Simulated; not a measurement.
# W, LDA with spin-orbit coupling: a self-consistent calculation at fixed positions

Program: an electronic-structure code (development build), plane waves with its own PAW datasets. The cell matches entry 9006505 of the Crystallography Open Database, at 1.025 times its volume per atom.

## Input

Lengths are in Å, energies in eV and positions fractional. Keys for the starting density, mixing and convergence are left out.

```yaml
crystal:
  lattice:
    - [-1.61981764, 1.61981764, 1.61981764]
    - [1.61981764, -1.61981764, 1.61981764]
    - [1.61981764, 1.61981764, -1.61981764]
  atoms:
    - { symbol: W, position: [0.0, 0.0, 0.0], spin: 1, spin_axis: [0.57735, 0.57735, -0.57735] }
kpoints:
  mp_grid: { grid: [8, 8, 8], shift: [0.0, 0.0, 0.0] }
magnetization:
  noncollinear: true
  spin_orbit: true
scf:
  occupations: { method: fermi_dirac }
hamiltonian:
  pseudopotentials: { kind: paw_fr }
  xc: lda
basis:
  ecutwfc: 420
```

## Result

- Free energy: -10153.4132 eV per cell, -10153.4132 eV per atom (its zero depends on the PAW datasets)
- Energy extrapolated to zero smearing: -10153.4092 eV per cell
- Valence electrons: 14
- k-points at the start of the run: 65
- Spin: spinor wavefunctions, with every site's spin moment under 0.01 μB

Electrons near each atom are the smooth valence density's integral over a sphere (radii in Å: W 1.40). The spheres may overlap, only waves up to 11 Å⁻¹ are summed, and the values aren't ionic charges.

| Atom | Electrons |
|---|---|
| W 1 | 12.50 |

Long-wave Fourier components of the smooth valence density, as its integral over the cell times exp(-iG·r), in electrons:

| h k l | d, Å | Re | Im |
|---|---|---|---|
| 0 1 -1 | 2.291 | 4.97 | 0.00 |
| 1 0 0 | 2.291 | 4.97 | 0.00 |
| 0 0 1 | 2.291 | 4.97 | 0.00 |
| 0 1 0 | 2.291 | 4.97 | 0.00 |
| 1 0 -1 | 2.291 | 4.97 | 0.00 |
| 1 -1 0 | 2.291 | 4.97 | 0.00 |
| 1 1 -1 | 1.620 | 2.28 | 0.00 |
| 1 -1 1 | 1.620 | 2.28 | 0.00 |
| 1 -1 -1 | 1.620 | 2.28 | 0.00 |
| 0 2 -1 | 1.323 | 1.13 | 0.00 |
| 1 0 1 | 1.323 | 1.13 | 0.00 |
| 1 1 0 | 1.323 | 1.13 | 0.00 |
| 1 1 -2 | 1.323 | 1.13 | 0.00 |
| 2 0 -1 | 1.323 | 1.13 | 0.00 |

This state isn't known to be the ground state.
